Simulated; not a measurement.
# Sr2MoFeO6, PBE: a self-consistent calculation at fixed positions

Program: an electronic-structure code (development build), plane waves with its own PAW datasets. The cell is a slab in vacuum. It was generated, and needn't be a real material.

## Input

Lengths are in Å, energies in eV and positions fractional. Keys for the starting density, mixing and convergence are left out.

```yaml
crystal:
  lattice:
    - [5.523679, 0.0, 0.0]
    - [-3.043386, 4.763533, 0.0]
    - [0.0, 0.0, 16.077656]
  atoms:
    - { symbol: Sr, position: [0.508522, 0.558549, 0.246303] }
    - { symbol: Sr, position: [0.137767, 0.872134, 0.109932] }
    - { symbol: Mo, position: [0.451119, 0.552382, 0.040245] }
    - { symbol: Fe, position: [0.814, 0.228332, 0.169544] }
    - { symbol: O, position: [0.487963, 0.040433, 0.245766] }
    - { symbol: O, position: [0.127463, 0.397419, 0.101954] }
    - { symbol: O, position: [0.974401, 0.554915, 0.234875] }
    - { symbol: O, position: [0.625778, 0.392619, 0.105957] }
    - { symbol: O, position: [0.639196, 0.868939, 0.105017] }
    - { symbol: O, position: [0.002812, 0.070787, 0.246898] }
kpoints:
  mp_grid: { grid: [4, 4, 1], shift: [0.0, 0.0, 0.0] }
magnetization:
  spin_polarized: false
scf:
  occupations: { method: fermi_dirac }
  lower_state_search: "off"
hamiltonian:
  pseudopotentials: { kind: paw }
  xc: pbe
basis:
  ecutwfc: 420
```

## Result

- Free energy: -19927.4481 eV per cell, -1992.7448 eV per atom (its zero depends on the PAW datasets)
- Energy extrapolated to zero smearing: -19927.2758 eV per cell
- Valence electrons: 86
- k-points at the start of the run: 10
- Spin: not polarised

Electrons near each atom are the smooth valence density's integral over a sphere (radii in Å: Sr 1.40, Mo 1.40, Fe 1.40, O 0.95). The spheres may overlap, only waves up to 11 Å⁻¹ are summed, and the values aren't ionic charges.

| Atom | Electrons |
|---|---|
| Sr 1 | 7.99 |
| Sr 2 | 8.08 |
| Mo 3 | 13.37 |
| Fe 4 | 16.60 |
| O 5 | 5.44 |
| O 6 | 5.77 |
| O 7 | 5.52 |
| O 8 | 5.66 |
| O 9 | 5.71 |
| O 10 | 5.43 |

Long-wave Fourier components of the smooth valence density, as the integral over the cell of the density times exp(-iG·r), in electrons:

| h k l | d, Å | Re | Im |
|---|---|---|---|
| 0 0 1 | 16.078 | 43.3 | -61.8 |
| 0 0 2 | 8.039 | -17.2 | -46.2 |
| 0 0 3 | 5.359 | -18.9 | -4.70 |
| 1 -1 0 | 4.899 | -1.72 | 11.8 |
| 0 1 0 | 4.763 | -9.51 | -7.20 |
| 1 -1 1 | 4.687 | 8.49 | 14.9 |
| 1 -1 -1 | 4.687 | -4.17 | 1.70 |
| 1 0 0 | 4.655 | -5.09 | 8.95 |
| 0 1 1 | 4.567 | -18.2 | 0.47 |
| 0 1 -1 | 4.567 | -0.61 | -3.30 |
| 1 0 1 | 4.471 | 3.89 | 0.86 |
| 1 0 -1 | 4.471 | -16.1 | 3.80 |
| 1 -1 2 | 4.184 | 18.2 | 8.32 |
| 1 -1 -2 | 4.184 | 4.72 | -4.14 |

This state isn't known to be the ground state. Spin polarisation was switched off, and a magnetic state may lie much lower.
